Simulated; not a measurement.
# Ni2K4O4, a composed functional: a self-consistent calculation at fixed positions

Program: an electronic-structure code (development build), plane waves with its own PAW datasets. The cell is a known structure type with other elements put in, then strained and with its atoms displaced. It was generated, and needn't be a real material.

## Input

Lengths are in Å, energies in eV and positions fractional. Keys for the starting density, mixing and convergence are left out.

```yaml
crystal:
  lattice:
    - [3.353592, 0.014873, -0.001452]
    - [1.650057, -5.90011, 0.057922]
    - [0.004264, 0.095781, -9.501875]
  atoms:
    - { symbol: Ni, position: [0.114359, 0.758268, 0.997627] }
    - { symbol: Ni, position: [0.863176, 0.253766, 0.50665] }
    - { symbol: K, position: [0.391248, 0.212058, 0.15111] }
    - { symbol: K, position: [0.607221, 0.790615, 0.650846] }
    - { symbol: K, position: [0.131571, 0.711323, 0.335121] }
    - { symbol: K, position: [0.851614, 0.293474, 0.834435] }
    - { symbol: O, position: [0.488217, 0.036643, 0.407197] }
    - { symbol: O, position: [0.5193, 0.963303, 0.90745] }
    - { symbol: O, position: [0.276068, 0.441697, 0.591312] }
    - { symbol: O, position: [0.716249, 0.563592, 0.088085] }
kpoints:
  mp_grid: { grid: [4, 2, 1], shift: [0, 0, 0] }
magnetization:
  spin_polarized: false
scf:
  occupations: { method: methfessel_paxton, width: 0.0646 }
hamiltonian:
  pseudopotentials: { kind: paw }
  xc:
    exchange: pbe
    correlation: pbe
    exx: { coeff: 0.176, omega: 0.121 }
basis:
  ecutwfc: 420
```

## Result

The hybrid ran on the mesh above. Its free energy and density were then corrected to a 6×3×2 mesh, by adding the change that a PBE run showed between the two meshes.

- Free energy: -20097.3712 eV per cell, -2009.7371 eV per atom (its zero depends on the PAW datasets)
- Valence electrons: 96
- k-points at the start of the run: 6
- Spin: not polarised

Electrons near each atom are the smooth valence density's integral over a sphere (radii in Å: Ni 1.38, K 1.40, O 0.95). The spheres may overlap, only waves up to 11 Å⁻¹ are summed, and the values aren't ionic charges.

| Atom | Electrons |
|---|---|
| Ni 1 | 17.07 |
| Ni 2 | 17.10 |
| K 3 | 7.88 |
| K 4 | 7.89 |
| K 5 | 7.88 |
| K 6 | 7.87 |
| O 7 | 5.50 |
| O 8 | 5.51 |
| O 9 | 5.52 |
| O 10 | 5.50 |

Long-wave Fourier components of the smooth valence density, as its integral over the cell times exp(-iG·r), in electrons:

| h k l | d, Å | Re | Im |
|---|---|---|---|
| 0 0 1 | 9.501 | 0.04 | 1.08 |
| 0 1 0 | 5.907 | 0.86 | 0.20 |
| 0 1 -1 | 5.062 | -0.88 | 23.1 |
| 0 1 1 | 4.972 | 2.94 | 22.6 |
| 0 0 2 | 4.750 | 29.7 | -1.63 |
| 0 1 -2 | 3.738 | 2.49 | -12.3 |
| 0 1 2 | 3.666 | -0.79 | 12.6 |
| 1 0 0 | 3.234 | 6.73 | 1.90 |
| 1 1 0 | 3.219 | 6.36 | 1.15 |
| 0 0 3 | 3.167 | 0.39 | 2.27 |
| 1 0 1 | 3.067 | -7.07 | -10.4 |
| 1 0 -1 | 3.055 | 9.03 | -10.9 |
| 1 1 -1 | 3.053 | -8.74 | 8.87 |
| 1 1 1 | 3.044 | 7.86 | 10.4 |

This state isn't known to be the ground state.
